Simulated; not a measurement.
# Sr2Si2Hg2Se8, r2SCAN: a self-consistent calculation at fixed positions

Program: an electronic-structure code (development build), plane waves with its own PAW datasets. The cell is a known structure type with other elements put in, then strained and with its atoms displaced. It was generated, and needn't be a real material.

## Input

Lengths are in Å, energies in eV and positions fractional. Keys for the starting density, mixing and convergence are left out.

```yaml
crystal:
  lattice:
    - [-10.720386, -0.066615, -0.021873]
    - [-0.026327, -5.166931, 3.251813]
    - [0.039724, 5.233406, 3.359427]
  atoms:
    - { symbol: Sr, position: [0.007355, 0.249739, 0.251881] }
    - { symbol: Sr, position: [0.490412, 0.24817, 0.2611] }
    - { symbol: Si, position: [0.751967, 0.529793, 0.944208] }
    - { symbol: Si, position: [0.246683, 0.978205, 0.524293] }
    - { symbol: Hg, position: [0.748817, 0.845656, 0.492737] }
    - { symbol: Hg, position: [0.244571, 0.527064, 0.870272] }
    - { symbol: Se, position: [0.938905, 0.725498, 0.18854] }
    - { symbol: Se, position: [0.066241, 0.168862, 0.706879] }
    - { symbol: Se, position: [0.572856, 0.723903, 0.193105] }
    - { symbol: Se, position: [0.424626, 0.182529, 0.733137] }
    - { symbol: Se, position: [0.748367, 0.132231, 0.954216] }
    - { symbol: Se, position: [0.253639, 0.981118, 0.148519] }
    - { symbol: Se, position: [0.758673, 0.412308, 0.564512] }
    - { symbol: Se, position: [0.244773, 0.554452, 0.423988] }
kpoints:
  mp_grid: { grid: [2, 3, 3], shift: [0.5, 0.0, 0.0] }
magnetization:
  spin_polarized: false
scf:
  occupations: { method: fermi_dirac, width: 0.0131 }
  lower_state_search: "off"
hamiltonian:
  pseudopotentials: { kind: paw }
  xc: r2scan
basis:
  ecutwfc: 500
```

## Result

- Free energy: -79881.9602 eV per cell, -5705.8543 eV per atom (its zero depends on the PAW datasets)
- Energy extrapolated to zero smearing: -79881.9602 eV per cell
- Valence electrons: 196
- k-points at the start of the run: 9
- Spin: not polarised

Electrons near each atom are the smooth valence density's integral over a sphere (radii in Å: Sr 1.40, Si 1.40, Hg 1.40, Se 1.40). The spheres may overlap, only waves up to 11 Å⁻¹ are summed, and the values aren't ionic charges.

| Atom | Electrons |
|---|---|
| Sr 1 | 8.04 |
| Sr 2 | 8.02 |
| Si 3 | 3.42 |
| Si 4 | 3.47 |
| Hg 5 | 18.62 |
| Hg 6 | 18.55 |
| Se 7 | 15.05 |
| Se 8 | 15.11 |
| Se 9 | 15.11 |
| Se 10 | 15.11 |
| Se 11 | 15.06 |
| Se 12 | 15.21 |
| Se 13 | 15.20 |
| Se 14 | 15.10 |

Long-wave Fourier components of the smooth valence density, as its integral over the cell times exp(-iG·r), in electrons:

| h k l | d, Å | Re | Im |
|---|---|---|---|
| 1 0 0 | 10.720 | 2.35 | -1.63 |
| 0 0 1 | 5.630 | -4.71 | -8.99 |
| 0 1 0 | 5.528 | -0.62 | -5.86 |
| 2 0 0 | 5.360 | -44.0 | -0.64 |
| 0 1 -1 | 5.199 | -32.8 | 0.78 |
| 1 0 -1 | 5.005 | -9.06 | -12.9 |
| 1 0 1 | 4.964 | 4.84 | -12.1 |
| 1 1 0 | 4.920 | -10.7 | 11.3 |
| 1 -1 0 | 4.906 | 8.72 | 10.4 |
| 1 1 -1 | 4.701 | 21.5 | -1.56 |
| 1 -1 1 | 4.655 | -22.7 | -4.79 |
| 2 0 -1 | 3.902 | 12.4 | 16.0 |
| 2 0 1 | 3.863 | 8.55 | -15.1 |
| 2 1 0 | 3.854 | 15.9 | -13.7 |

This state isn't known to be the ground state.
